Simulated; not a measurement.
# Si15C16, LDA: a self-consistent calculation at fixed positions

Program: an electronic-structure code (development build), plane waves with its own PAW datasets. The cell is a crystal's, with a point defect. It was generated, and needn't be a real material.

## Input

Lengths are in Å, energies in eV and positions fractional. Keys for the starting density, mixing and convergence are left out.

```yaml
crystal:
  lattice:
    - [6.24064228, 0.0, 0.0]
    - [-3.12032114, 5.40455475, 0.0]
    - [0.0, 0.0, 10.07863729]
  atoms:
    - { symbol: Si, position: [0.166666667, 0.833333333, 0.5] }
    - { symbol: Si, position: [0.166666667, 0.333333333, 0.0] }
    - { symbol: Si, position: [0.166666667, 0.333333333, 0.5] }
    - { symbol: Si, position: [0.666666667, 0.833333333, 0.0] }
    - { symbol: Si, position: [0.666666667, 0.833333333, 0.5] }
    - { symbol: Si, position: [0.666666667, 0.333333333, 0.0] }
    - { symbol: Si, position: [0.666666667, 0.333333333, 0.5] }
    - { symbol: Si, position: [0.333333333, 0.666666667, 0.25] }
    - { symbol: Si, position: [0.333333333, 0.666666667, 0.75] }
    - { symbol: Si, position: [0.333333333, 0.166666667, 0.25] }
    - { symbol: Si, position: [0.333333333, 0.166666667, 0.75] }
    - { symbol: Si, position: [0.833333333, 0.666666667, 0.25] }
    - { symbol: Si, position: [0.833333333, 0.666666667, 0.75] }
    - { symbol: Si, position: [0.833333333, 0.166666667, 0.25] }
    - { symbol: Si, position: [0.833333333, 0.166666667, 0.75] }
    - { symbol: C, position: [0.166666667, 0.833333333, 0.190732715], spin: 0.5 }
    - { symbol: C, position: [0.166666667, 0.833333333, 0.6895] }
    - { symbol: C, position: [0.166666667, 0.333333333, 0.1895] }
    - { symbol: C, position: [0.166666667, 0.333333333, 0.6895] }
    - { symbol: C, position: [0.666666667, 0.833333333, 0.1895] }
    - { symbol: C, position: [0.666666667, 0.833333333, 0.6895] }
    - { symbol: C, position: [0.666666667, 0.333333333, 0.1895] }
    - { symbol: C, position: [0.666666667, 0.333333333, 0.6895] }
    - { symbol: C, position: [0.333333333, 0.666666667, 0.4395] }
    - { symbol: C, position: [0.334422069, 0.665577931, 0.939104789], spin: 0.5 }
    - { symbol: C, position: [0.333333333, 0.166666667, 0.4395] }
    - { symbol: C, position: [0.334422069, 0.168844139, 0.939104789], spin: 0.5 }
    - { symbol: C, position: [0.833333333, 0.666666667, 0.4395] }
    - { symbol: C, position: [0.831155861, 0.665577931, 0.939104789], spin: 0.5 }
    - { symbol: C, position: [0.833333333, 0.166666667, 0.4395] }
    - { symbol: C, position: [0.833333333, 0.166666667, 0.9395] }
kpoints:
  mp_grid: { grid: [4, 4, 2], shift: [0.0, 0.0, 0.0] }
magnetization:
  spin_polarized: true
scf:
  occupations: { method: gaussian, width: 0.0135 }
hamiltonian:
  pseudopotentials: { kind: paw }
  xc: lda
basis:
  ecutwfc: 420
```

## Result

- Free energy: -13017.5013 eV per cell, -419.9194 eV per atom (its zero depends on the PAW datasets)
- Energy extrapolated to zero smearing: -13017.5010 eV per cell
- Valence electrons: 124
- k-points at the start of the run: 8
- Spin: collinear
- Total spin moment of the cell: about 0.1 μB

Electrons near each atom are the smooth valence density's integral over a sphere (radii in Å: Si 1.40, C 1.06). The spheres may overlap, only waves up to 11 Å⁻¹ are summed, and the values aren't ionic charges. The spin moments are the program's own, from other spheres that don't overlap.

| Atom | Electrons | Spin moment, μB |
|---|---|---|
| Si 1 | 4.42 | 0.00 |
| Si 2 | 4.40 | 0.00 |
| Si 3 | 4.41 | 0.00 |
| Si 4 | 4.40 | 0.00 |
| Si 5 | 4.41 | 0.00 |
| Si 6 | 4.40 | 0.00 |
| Si 7 | 4.41 | 0.00 |
| Si 8 | 4.41 | 0.00 |
| Si 9 | 4.40 | 0.00 |
| Si 10 | 4.41 | 0.00 |
| Si 11 | 4.40 | 0.00 |
| Si 12 | 4.41 | 0.00 |
| Si 13 | 4.40 | 0.00 |
| Si 14 | 4.41 | 0.00 |
| Si 15 | 4.41 | 0.00 |
| C 16 | 3.86 | 0.07 |
| C 17 | 4.17 | 0.00 |
| C 18 | 4.18 | 0.00 |
| C 19 | 4.18 | 0.00 |
| C 20 | 4.18 | 0.00 |
| C 21 | 4.18 | 0.00 |
| C 22 | 4.18 | 0.00 |
| C 23 | 4.18 | 0.00 |
| C 24 | 4.18 | 0.01 |
| C 25 | 3.85 | -0.01 |
| C 26 | 4.18 | 0.01 |
| C 27 | 3.85 | -0.01 |
| C 28 | 4.18 | 0.01 |
| C 29 | 3.85 | -0.01 |
| C 30 | 4.19 | 0.00 |
| C 31 | 4.18 | 0.00 |

Long-wave Fourier components of the smooth valence density, as the integral over the cell of the density times exp(-iG·r), in electrons:

| h k l | d, Å | Re | Im |
|---|---|---|---|
| 0 0 1 | 10.079 | -3.55 | -0.02 |
| 0 1 0 | 5.405 | -1.38 | -2.37 |
| 1 0 0 | 5.405 | -1.38 | 2.37 |
| 1 -1 0 | 5.405 | 1.38 | 2.37 |
| 0 0 2 | 5.039 | -2.59 | -0.04 |
| 0 1 1 | 4.763 | -1.23 | -2.13 |
| 0 1 -1 | 4.763 | -1.23 | -2.10 |
| 1 0 1 | 4.763 | -1.23 | 2.10 |
| 1 0 -1 | 4.763 | -1.23 | 2.13 |
| 1 -1 1 | 4.763 | 1.23 | 2.13 |
| 1 -1 -1 | 4.763 | 1.23 | 2.10 |
| 0 1 2 | 3.686 | -0.81 | -1.48 |
| 0 1 -2 | 3.686 | -0.83 | -1.49 |
| 1 0 2 | 3.686 | -0.83 | 1.49 |

This state isn't known to be the ground state.
